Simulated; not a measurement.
# Tl2Ga2Se4, PBE: a self-consistent calculation at fixed positions

Program: an electronic-structure code (development build), plane waves with its own PAW datasets. The cell is strained, with displaced atoms. It was generated, and needn't be a real material.

## Input

Lengths are in Å, energies in eV and positions fractional. Keys for the starting density, mixing and convergence are left out.

```yaml
crystal:
  lattice:
    - [0.038029, -0.023013, 6.62533]
    - [4.089555, -4.091092, 3.350967]
    - [4.094904, 4.13447, -3.303243]
  atoms:
    - { symbol: Tl, position: [0.294145, 0.978451, 0.02028] }
    - { symbol: Tl, position: [0.718626, 0.015492, 0.976174] }
    - { symbol: Ga, position: [0.710681, 0.543186, 0.548666] }
    - { symbol: Ga, position: [0.226731, 0.543305, 0.510233] }
    - { symbol: Se, position: [0.66983, 0.500396, 0.815391] }
    - { symbol: Se, position: [0.142586, 0.189277, 0.482269] }
    - { symbol: Se, position: [0.337609, 0.534116, 0.18446] }
    - { symbol: Se, position: [0.862926, 0.822108, 0.535977] }
kpoints:
  mp_grid: { grid: [4, 3, 3], shift: [0.5, 0.5, 0.0] }
magnetization:
  spin_polarized: false
scf:
  occupations: { method: cold, width: 0.2652 }
  lower_state_search: "off"
hamiltonian:
  pseudopotentials: { kind: paw }
  xc: pbe
basis:
  ecutwfc: 420
```

## Result

- Free energy: -52333.5187 eV per cell, -6541.6898 eV per atom (its zero depends on the PAW datasets)
- Energy extrapolated to zero smearing: -52333.5187 eV per cell
- Valence electrons: 116
- k-points at the start of the run: 18
- Spin: not polarised

Electrons near each atom are the smooth valence density's integral over a sphere (radii in Å: Tl 1.40, Ga 1.40, Se 1.40). The spheres may overlap, only waves up to 11 Å⁻¹ are summed, and the values aren't ionic charges.

| Atom | Electrons |
|---|---|
| Tl 1 | 11.15 |
| Tl 2 | 11.15 |
| Ga 3 | 12.38 |
| Ga 4 | 12.08 |
| Se 5 | 15.32 |
| Se 6 | 14.87 |
| Se 7 | 14.97 |
| Se 8 | 15.09 |

Long-wave Fourier components of the smooth valence density, as its integral over the cell times exp(-iG·r), in electrons:

| h k l | d, Å | Re | Im |
|---|---|---|---|
| 0 0 1 | 5.824 | -18.0 | 5.98 |
| 0 1 0 | 5.763 | -17.6 | 9.11 |
| 1 1 0 | 5.179 | 2.58 | -1.57 |
| 1 1 -1 | 5.172 | -0.89 | 1.56 |
| 1 0 0 | 5.136 | -2.08 | -0.08 |
| 1 0 -1 | 5.120 | 4.01 | 0.57 |
| 0 1 -1 | 4.101 | 19.0 | -0.36 |
| 0 1 1 | 4.092 | 14.6 | -6.28 |
| 2 1 -1 | 3.312 | 13.8 | -8.46 |
| 1 1 1 | 3.225 | 26.0 | -3.97 |
| 1 1 -2 | 3.220 | -31.3 | 3.54 |
| 1 0 1 | 3.217 | -46.5 | 1.91 |
| 1 2 -1 | 3.213 | 36.3 | -3.41 |
| 1 2 0 | 3.213 | -38.5 | 6.05 |

This state isn't known to be the ground state.
